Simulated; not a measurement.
# O3AgN, r2SCAN: a self-consistent calculation at fixed positions

Program: an electronic-structure code (development build), plane waves with its own PAW datasets. The cell is strained, with displaced atoms. It was generated, and needn't be a real material.

## Input

Lengths are in Å, energies in eV and positions fractional. Keys for the starting density, mixing and convergence are left out.

```yaml
crystal:
  lattice:
    - [2.675084, 1.701791, 3.006406]
    - [-2.513769, 1.543013, 2.942471]
    - [-0.056848, -3.118918, 2.907722]
  atoms:
    - { symbol: O, position: [0.560503, 0.147761, 0.555057] }
    - { symbol: O, position: [0.552118, 0.559836, 0.156381] }
    - { symbol: O, position: [0.153479, 0.558528, 0.553209] }
    - { symbol: Ag, position: [0.000525, 0.998415, 0.002313] }
    - { symbol: "N", position: [0.431692, 0.428541, 0.424441] }
kpoints:
  mp_grid: { grid: [4, 5, 4], shift: [0.5, 0.0, 0.0] }
magnetization:
  spin_polarized: false
scf:
  occupations: { method: fermi_dirac }
  lower_state_search: "off"
hamiltonian:
  pseudopotentials: { kind: paw }
  xc: r2scan
basis:
  ecutwfc: 500
```

## Result

- Free energy: -9687.7844 eV per cell, -1937.5569 eV per atom (its zero depends on the PAW datasets)
- Energy extrapolated to zero smearing: -9687.7844 eV per cell
- Valence electrons: 42
- k-points at the start of the run: 40
- Spin: not polarised

Electrons near each atom are the smooth valence density's integral over a sphere (radii in Å: O 0.95, Ag 1.40, N 1.02). The spheres may overlap, only waves up to 11 Å⁻¹ are summed, and the values aren't ionic charges.

| Atom | Electrons |
|---|---|
| O 1 | 6.06 |
| O 2 | 5.99 |
| O 3 | 5.93 |
| Ag 4 | 17.68 |
| N 5 | 6.83 |

Long-wave Fourier components of the smooth valence density, as its integral over the cell times exp(-iG·r), in electrons:

| h k l | d, Å | Re | Im |
|---|---|---|---|
| 1 0 0 | 4.184 | 5.13 | -2.22 |
| 0 0 1 | 4.128 | 5.02 | -2.69 |
| 0 1 0 | 3.955 | 5.26 | -1.72 |
| 1 1 0 | 3.278 | 16.7 | 8.47 |
| 0 1 1 | 3.157 | 16.2 | 8.19 |
| 1 0 1 | 3.144 | 16.0 | 7.84 |
| 1 1 1 | 2.951 | 10.6 | -16.0 |
| 1 0 -1 | 2.769 | 12.0 | -0.21 |
| 0 1 -1 | 2.627 | 11.2 | 0.00 |
| 1 -1 0 | 2.591 | 11.0 | 0.16 |
| 1 1 -1 | 2.302 | 15.5 | -5.56 |
| 1 -1 -1 | 2.236 | 15.2 | 5.75 |
| 1 -1 1 | 2.155 | 14.7 | -5.76 |
| 2 0 0 | 2.092 | 14.0 | -5.69 |

This state isn't known to be the ground state.
